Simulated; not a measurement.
# S2CuTi, B3LYP: a self-consistent calculation at fixed positions

Program: an electronic-structure code (development build), plane waves with its own PAW datasets. The cell is a known structure type with other elements put in, at an estimated volume. It was generated, and needn't be a real material.

## Input

Lengths are in Å, energies in eV and positions fractional. Keys for the starting density, mixing and convergence are left out.

```yaml
crystal:
  lattice:
    - [1.772697, 3.0704, 0.0]
    - [-1.772697, 3.0704, 0.0]
    - [-1.772697, 1.023463, 6.386175]
  atoms:
    - { symbol: S, position: [0.26, 0.48, 0.78] }
    - { symbol: Cu, position: [0.86, 0.28, 0.58], spin: 1.0 }
    - { symbol: S, position: [0.13, 0.74, 0.39] }
    - { symbol: Ti, position: [0.0, 0.0, 0.0], spin: -1.0 }
kpoints:
  mp_grid: { grid: [6, 6, 3], shift: [0, 0, 0] }
magnetization:
  spin_polarized: true
scf:
  occupations: { method: fermi_dirac }
hamiltonian:
  pseudopotentials: { kind: paw }
  xc: b3lyp
basis:
  ecutwfc: 420
```

## Result

- Free energy: -10951.7770 eV per cell, -2737.9443 eV per atom (its zero depends on the PAW datasets)
- Energy extrapolated to zero smearing: -10951.7726 eV per cell
- Valence electrons: 43
- k-points at the start of the run: 34
- Spin: collinear
- Total spin moment of the cell: about -1.0 μB

Electrons near each atom are the smooth valence density's integral over a sphere (radii in Å: S 1.32, Cu 1.40, Ti 1.40). The spheres may overlap, only waves up to 11 Å⁻¹ are summed, and the values aren't ionic charges. The spin moments are the program's own, from other spheres that don't overlap.

| Atom | Electrons | Spin moment, μB |
|---|---|---|
| S 1 | 5.61 | 0.03 |
| Cu 2 | 18.85 | 0.02 |
| S 3 | 5.47 | 0.09 |
| Ti 4 | 10.80 | -0.81 |

Long-wave Fourier components of the smooth valence density, as its integral over the cell times exp(-iG·r), in electrons:

| h k l | d, Å | Re | Im |
|---|---|---|---|
| 0 0 1 | 6.386 | -8.12 | 10.2 |
| 0 0 2 | 3.193 | 13.4 | -8.41 |
| 0 1 1 | 3.032 | 18.4 | 6.67 |
| 1 1 0 | 3.032 | 18.3 | -6.65 |
| 1 0 0 | 3.032 | 18.3 | 6.65 |
| 0 1 0 | 2.924 | 1.80 | -12.0 |
| 1 1 1 | 2.924 | 1.77 | 12.1 |
| 1 0 -1 | 2.924 | 1.77 | -12.1 |
| 0 1 2 | 2.585 | -6.32 | -5.31 |
| 1 1 -1 | 2.585 | -6.31 | 5.34 |
| 1 0 1 | 2.585 | -6.31 | -5.34 |
| 0 1 -1 | 2.396 | 0.41 | 12.6 |
| 1 1 2 | 2.396 | 0.36 | -12.6 |
| 1 0 -2 | 2.396 | 0.36 | 12.6 |

This state isn't known to be the ground state. A hybrid can settle in a wrong state on a partly filled d or f shell, so these values are doubtful.
